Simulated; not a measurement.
# CoF, r2SCAN0: a self-consistent calculation at fixed positions

Program: an electronic-structure code (development build), plane waves with its own PAW datasets. The cell is a known structure type with other elements put in, at an estimated volume. It was generated, and needn't be a real material.

## Input

Lengths are in Å, energies in eV and positions fractional. Keys for the starting density, mixing and convergence are left out.

```yaml
crystal:
  lattice:
    - [0.0, 2.089137, 2.089137]
    - [2.089137, 0.0, 2.089137]
    - [2.089137, 2.089137, 0.0]
  atoms:
    - { symbol: Co, position: [0.0, 0.0, 0.0], spin: 3.0 }
    - { symbol: F, position: [0.25, 0.25, 0.25] }
kpoints:
  mp_grid: { grid: [5, 5, 5], shift: [0, 0, 0] }
magnetization:
  spin_polarized: true
scf:
  occupations: { method: fermi_dirac, width: 0.1463 }
hamiltonian:
  pseudopotentials: { kind: paw }
  xc: r2scan0
basis:
  ecutwfc: 500
```

## Result

The hybrid ran on the mesh above. Its free energy and density were then corrected to a 7×7×7 mesh, by adding the change that an r2SCAN run showed between the two meshes.

- Free energy: -5936.5465 eV per cell, -2968.2733 eV per atom (its zero depends on the PAW datasets)
- Valence electrons: 24
- k-points at the start of the run: 10
- Spin: collinear
- Total spin moment of the cell: about 2.0 μB

Electrons near each atom are the smooth valence density's integral over a sphere (radii in Å: Co 1.39, F 0.96). The spheres may overlap, only waves up to 11 Å⁻¹ are summed, and the values aren't ionic charges. The spin moments are the program's own, from other spheres that don't overlap.

| Atom | Electrons | Spin moment, μB |
|---|---|---|
| Co 1 | 18.01 | 2.21 |
| F 2 | 7.04 | 0.03 |

Long-wave Fourier components of the smooth valence density, as its integral over the cell times exp(-iG·r), in electrons:

| h k l | d, Å | Re | Im |
|---|---|---|---|
| 0 0 1 | 2.412 | 11.1 | -4.68 |
| 0 1 0 | 2.412 | 11.1 | -4.68 |
| 1 0 0 | 2.412 | 11.1 | -4.68 |
| 1 1 1 | 2.412 | 11.1 | 4.68 |
| 0 1 1 | 2.089 | 5.80 | 0.00 |
| 1 0 1 | 2.089 | 5.80 | 0.00 |
| 1 1 0 | 2.089 | 5.80 | 0.00 |
| 0 1 -1 | 1.477 | 9.71 | 0.00 |
| 1 0 -1 | 1.477 | 9.71 | 0.00 |
| 1 1 2 | 1.477 | 9.71 | 0.00 |
| 1 2 1 | 1.477 | 9.71 | 0.00 |
| 1 -1 0 | 1.477 | 9.71 | 0.00 |
| 2 1 1 | 1.477 | 9.71 | 0.00 |
| 1 1 -1 | 1.260 | 5.60 | -1.90 |

This state isn't known to be the ground state. A hybrid can settle in a wrong state on a partly filled d or f shell, so these values are doubtful.
